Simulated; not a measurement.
# BaYEr2O5, r2SCAN: a self-consistent calculation at fixed positions

Program: an electronic-structure code (development build), plane waves with its own PAW datasets. The cell is disordered. It was generated, and needn't be a real material.

## Input

Lengths are in Å, energies in eV and positions fractional. Keys for the starting density, mixing and convergence are left out.

```yaml
crystal:
  lattice:
    - [5.91691, 0.808979, -0.653349]
    - [0.501089, 4.687121, 0.841726]
    - [-0.786338, 0.499449, 5.625134]
  atoms:
    - { symbol: Ba, position: [0.15147, 0.176826, 0.480645] }
    - { symbol: "Y", position: [0.370976, 0.003363, 0.069563] }
    - { symbol: Er, position: [0.675125, 0.441084, 0.005088] }
    - { symbol: Er, position: [0.806745, 0.753025, 0.544018] }
    - { symbol: O, position: [0.380497, 0.452103, 0.229582] }
    - { symbol: O, position: [0.313407, 0.62408, 0.480149] }
    - { symbol: O, position: [0.234638, 0.518263, 0.746889] }
    - { symbol: O, position: [0.070043, 0.754182, 0.220933] }
    - { symbol: O, position: [0.154191, 0.649782, 0.968521] }
kpoints:
  mp_grid: { grid: [3, 4, 4], shift: [0.0, 0.5, 0.5] }
magnetization:
  spin_polarized: false
scf:
  occupations: { method: fermi_dirac }
  lower_state_search: standard
hamiltonian:
  pseudopotentials: { kind: paw }
  xc: r2scan
basis:
  ecutwfc: 500
```

## Result

- Free energy: -36848.0922 eV per cell, -4094.2325 eV per atom (its zero depends on the PAW datasets)
- Energy extrapolated to zero smearing: -36847.7080 eV per cell
- Valence electrons: 95
- k-points at the start of the run: 24
- Spin: not polarised

Electrons near each atom are the smooth valence density's integral over a sphere (radii in Å: Ba 1.40, Y 1.40, Er 1.40, O 0.95). The spheres may overlap, only waves up to 11 Å⁻¹ are summed, and the values aren't ionic charges.

| Atom | Electrons |
|---|---|
| Ba 1 | 7.59 |
| Y 2 | 9.01 |
| Er 3 | 20.10 |
| Er 4 | 20.08 |
| O 5 | 5.62 |
| O 6 | 5.57 |
| O 7 | 5.66 |
| O 8 | 5.56 |
| O 9 | 5.57 |

Long-wave Fourier components of the smooth valence density, as its integral over the cell times exp(-iG·r), in electrons:

| h k l | d, Å | Re | Im |
|---|---|---|---|
| 1 0 0 | 5.596 | -1.40 | 1.88 |
| 0 0 1 | 5.274 | 2.96 | -4.76 |
| 1 0 -1 | 4.586 | -9.78 | -4.68 |
| 0 1 0 | 4.445 | -22.8 | 18.0 |
| 1 1 0 | 4.105 | 0.55 | 5.98 |
| 0 1 1 | 4.079 | -14.9 | -19.8 |
| 1 0 1 | 3.366 | -19.6 | 2.87 |
| 1 1 1 | 3.349 | 20.4 | -19.3 |
| 1 -1 -1 | 3.246 | -15.0 | -20.3 |
| 1 1 -1 | 3.140 | 21.8 | -5.29 |
| 1 -1 0 | 3.075 | 10.7 | -16.6 |
| 0 1 -1 | 2.974 | -7.89 | -12.9 |
| 2 0 -1 | 2.851 | 3.02 | -10.4 |
| 2 0 0 | 2.798 | -25.4 | -0.95 |

This state isn't known to be the ground state.
